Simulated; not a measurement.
# Pd6Sn2Sr2, r2SCAN: a self-consistent calculation at fixed positions

Program: an electronic-structure code (development build), plane waves with its own PAW datasets. The cell is a known structure type with other elements put in, at an estimated volume. It was generated, and needn't be a real material.

## Input

Lengths are in Å, energies in eV and positions fractional. Keys for the starting density, mixing and convergence are left out.

```yaml
crystal:
  lattice:
    - [6.21277497, 0.0, 0.0]
    - [0.0, 6.21277497, 0.0]
    - [0.0, 0.0, 5.46333041]
  atoms:
    - { symbol: Pd, position: [0.0, 0.5, 0.5] }
    - { symbol: Pd, position: [0.0, 0.0, 0.5] }
    - { symbol: Pd, position: [0.5, 0.0, 0.5] }
    - { symbol: Pd, position: [0.5, 0.5, 0.5] }
    - { symbol: Pd, position: [0.25, 0.25, 0.82043] }
    - { symbol: Pd, position: [0.75, 0.75, 0.17957] }
    - { symbol: Sn, position: [0.25, 0.25, 0.2665] }
    - { symbol: Sn, position: [0.75, 0.75, 0.7335] }
    - { symbol: Sr, position: [0.25, 0.75, 0.0] }
    - { symbol: Sr, position: [0.75, 0.25, 0.0] }
kpoints:
  mp_grid: { grid: [3, 3, 4], shift: [0.0, 0.0, 0.0] }
magnetization:
  spin_polarized: false
scf:
  occupations: { method: methfessel_paxton, width: 0.0196 }
  lower_state_search: "off"
hamiltonian:
  pseudopotentials: { kind: paw }
  xc: r2scan
basis:
  ecutwfc: 500
```

## Result

- Free energy: -61107.2899 eV per cell, -6110.7290 eV per atom (its zero depends on the PAW datasets)
- Energy extrapolated to zero smearing: -61107.2896 eV per cell
- Valence electrons: 156
- k-points at the start of the run: 9
- Spin: not polarised

Electrons near each atom are the smooth valence density's integral over a sphere (radii in Å: Pd 1.40, Sn 1.40, Sr 1.40). The spheres may overlap, only waves up to 11 Å⁻¹ are summed, and the values aren't ionic charges.

| Atom | Electrons |
|---|---|
| Pd 1 | 17.36 |
| Pd 2 | 17.36 |
| Pd 3 | 17.36 |
| Pd 4 | 17.36 |
| Pd 5 | 17.43 |
| Pd 6 | 17.43 |
| Sn 7 | 12.71 |
| Sn 8 | 12.71 |
| Sr 9 | 8.02 |
| Sr 10 | 8.02 |

Long-wave Fourier components of the smooth valence density, as its integral over the cell times exp(-iG·r), in electrons:

| h k l | d, Å | Re | Im |
|---|---|---|---|
| 0 0 1 | 5.463 | -36.6 | 0.00 |
| 1 1 0 | 4.393 | -37.2 | 0.00 |
| 1 -1 0 | 4.393 | 37.2 | 0.00 |
| 0 1 1 | 4.103 | 5.35 | 0.00 |
| 0 1 -1 | 4.103 | -5.35 | 0.00 |
| 1 0 1 | 4.103 | 5.35 | 0.00 |
| 1 0 -1 | 4.103 | -5.35 | 0.00 |
| 1 1 1 | 3.424 | 1.28 | 0.00 |
| 1 1 -1 | 3.424 | 1.28 | 0.00 |
| 1 -1 1 | 3.424 | -1.28 | 0.00 |
| 1 -1 -1 | 3.424 | -1.28 | 0.00 |
| 0 2 0 | 3.106 | -2.42 | 0.00 |
| 2 0 0 | 3.106 | -2.42 | 0.00 |
| 0 0 2 | 2.732 | 23.2 | 0.00 |

This state isn't known to be the ground state.
